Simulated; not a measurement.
# Au2Se8Cu2, r2SCAN: a self-consistent calculation at fixed positions

Program: an electronic-structure code (development build), plane waves with its own PAW datasets. The cell is disordered. It was generated, and needn't be a real material.

## Input

Lengths are in Å, energies in eV and positions fractional. Keys for the starting density, mixing and convergence are left out.

```yaml
crystal:
  lattice:
    - [6.017596, 0.788655, 0.453889]
    - [0.866736, 5.440481, 1.120497]
    - [0.187349, 0.716785, 8.396538]
  atoms:
    - { symbol: Au, position: [0.149871, 0.010149, 0.706081] }
    - { symbol: Au, position: [0.198465, 0.017086, 0.054042] }
    - { symbol: Se, position: [0.72907, 0.005736, 0.311706] }
    - { symbol: Se, position: [0.623416, 0.684446, 0.961478] }
    - { symbol: Se, position: [0.362616, 0.384661, 0.152173] }
    - { symbol: Se, position: [0.2937, 0.453858, 0.813395] }
    - { symbol: Se, position: [0.533395, 0.210797, 0.572336] }
    - { symbol: Se, position: [0.4637, 0.681626, 0.329993] }
    - { symbol: Cu, position: [0.72036, 0.144392, 0.959308] }
    - { symbol: Cu, position: [0.913829, 0.426982, 0.265375] }
    - { symbol: Se, position: [0.077463, 0.688583, 0.516371] }
    - { symbol: Se, position: [0.700054, 0.551648, 0.66713] }
kpoints:
  mp_grid: { grid: [3, 4, 3], shift: [0.0, 0.5, 0.5] }
magnetization:
  spin_polarized: false
scf:
  occupations: { method: gaussian, width: 0.1785 }
  lower_state_search: "off"
hamiltonian:
  pseudopotentials: { kind: paw }
  xc: r2scan
basis:
  ecutwfc: 500
```

## Result

- Free energy: -83407.4863 eV per cell, -6950.6239 eV per atom (its zero depends on the PAW datasets)
- Energy extrapolated to zero smearing: -83407.4295 eV per cell
- Valence electrons: 204
- k-points at the start of the run: 18
- Spin: not polarised

Electrons near each atom are the smooth valence density's integral over a sphere (radii in Å: Au 1.40, Se 1.40, Cu 1.40). The spheres may overlap, only waves up to 11 Å⁻¹ are summed, and the values aren't ionic charges.

| Atom | Electrons |
|---|---|
| Au 1 | 17.62 |
| Au 2 | 17.65 |
| Se 3 | 14.82 |
| Se 4 | 14.83 |
| Se 5 | 14.85 |
| Se 6 | 14.84 |
| Se 7 | 14.78 |
| Se 8 | 14.85 |
| Cu 9 | 18.05 |
| Cu 10 | 18.01 |
| Se 11 | 14.84 |
| Se 12 | 14.80 |

Long-wave Fourier components of the smooth valence density, as its integral over the cell times exp(-iG·r), in electrons:

| h k l | d, Å | Re | Im |
|---|---|---|---|
| 0 0 1 | 8.079 | 7.98 | -3.06 |
| 1 0 0 | 5.817 | -17.8 | 3.35 |
| 0 1 0 | 5.182 | -8.78 | -8.47 |
| 0 1 1 | 5.009 | 12.6 | -11.8 |
| 1 0 1 | 4.781 | 2.00 | -4.79 |
| 1 0 -1 | 4.663 | -19.8 | -1.40 |
| 1 1 0 | 4.539 | 15.8 | 0.67 |
| 1 1 1 | 4.471 | 2.51 | -3.32 |
| 0 0 2 | 4.039 | -6.70 | -6.48 |
| 0 1 -1 | 3.914 | 10.6 | -20.4 |
| 0 1 2 | 3.698 | 8.39 | 3.95 |
| 1 1 -1 | 3.588 | 4.75 | -23.0 |
| 1 1 2 | 3.488 | -0.52 | 23.2 |
| 1 -1 0 | 3.429 | 6.74 | -4.58 |

This state isn't known to be the ground state.
